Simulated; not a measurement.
# Ta2Te8, PBE: a self-consistent calculation at fixed positions

Program: an electronic-structure code (development build), plane waves with its own PAW datasets. The cell is a known structure type with other elements put in, at an estimated volume. It was generated, and needn't be a real material.

## Input

Lengths are in Å, energies in eV and positions fractional. Keys for the starting density, mixing and convergence are left out.

```yaml
crystal:
  lattice:
    - [6.465184, 0.0, 0.0]
    - [0.0, 6.465184, 0.0]
    - [0.0, 0.0, 6.801425]
  atoms:
    - { symbol: Ta, position: [0.0, 0.0, 0.25] }
    - { symbol: Ta, position: [0.0, 0.0, 0.75] }
    - { symbol: Te, position: [0.1425, 0.3316, 0.0] }
    - { symbol: Te, position: [0.6684, 0.1425, 0.0] }
    - { symbol: Te, position: [0.8575, 0.6684, 0.0] }
    - { symbol: Te, position: [0.3316, 0.8575, 0.0] }
    - { symbol: Te, position: [0.8575, 0.3316, 0.5] }
    - { symbol: Te, position: [0.3316, 0.1425, 0.5] }
    - { symbol: Te, position: [0.1425, 0.6684, 0.5] }
    - { symbol: Te, position: [0.6684, 0.8575, 0.5] }
kpoints:
  mp_grid: { grid: [3, 3, 3], shift: [0.0, 0.0, 0.5] }
magnetization:
  spin_polarized: false
scf:
  occupations: { method: fermi_dirac, width: 0.0114 }
  lower_state_search: "off"
hamiltonian:
  pseudopotentials: { kind: paw }
  xc: pbe
basis:
  ecutwfc: 420
```

## Result

- Free energy: -75706.3542 eV per cell, -7570.6354 eV per atom (its zero depends on the PAW datasets)
- Energy extrapolated to zero smearing: -75706.3529 eV per cell
- Valence electrons: 154
- k-points at the start of the run: 6
- Spin: not polarised

Electrons near each atom are the smooth valence density's integral over a sphere (radii in Å: Ta 1.40, Te 1.40). The spheres may overlap, only waves up to 11 Å⁻¹ are summed, and the values aren't ionic charges.

| Atom | Electrons |
|---|---|
| Ta 1 | 11.14 |
| Ta 2 | 11.14 |
| Te 3 | 14.13 |
| Te 4 | 14.13 |
| Te 5 | 14.13 |
| Te 6 | 14.13 |
| Te 7 | 14.13 |
| Te 8 | 14.13 |
| Te 9 | 14.13 |
| Te 10 | 14.13 |

Long-wave Fourier components of the smooth valence density, as its integral over the cell times exp(-iG·r), in electrons:

| h k l | d, Å | Re | Im |
|---|---|---|---|
| 0 1 0 | 6.465 | 29.5 | 0.00 |
| 1 0 0 | 6.465 | 29.5 | 0.00 |
| 1 1 0 | 4.572 | -11.4 | 0.00 |
| 1 -1 0 | 4.572 | -11.4 | 0.00 |
| 0 0 2 | 3.401 | 67.7 | 0.00 |
| 0 2 0 | 3.233 | -15.3 | 0.00 |
| 2 0 0 | 3.233 | -15.3 | 0.00 |
| 0 1 2 | 3.010 | -8.12 | 0.00 |
| 0 1 -2 | 3.010 | -8.12 | 0.00 |
| 1 0 2 | 3.010 | -8.12 | 0.00 |
| 1 0 -2 | 3.010 | -8.12 | 0.00 |
| 1 2 0 | 2.891 | 4.42 | 0.00 |
| 1 -2 0 | 2.891 | 4.42 | 0.00 |
| 2 1 0 | 2.891 | 4.42 | 0.00 |

This state isn't known to be the ground state.
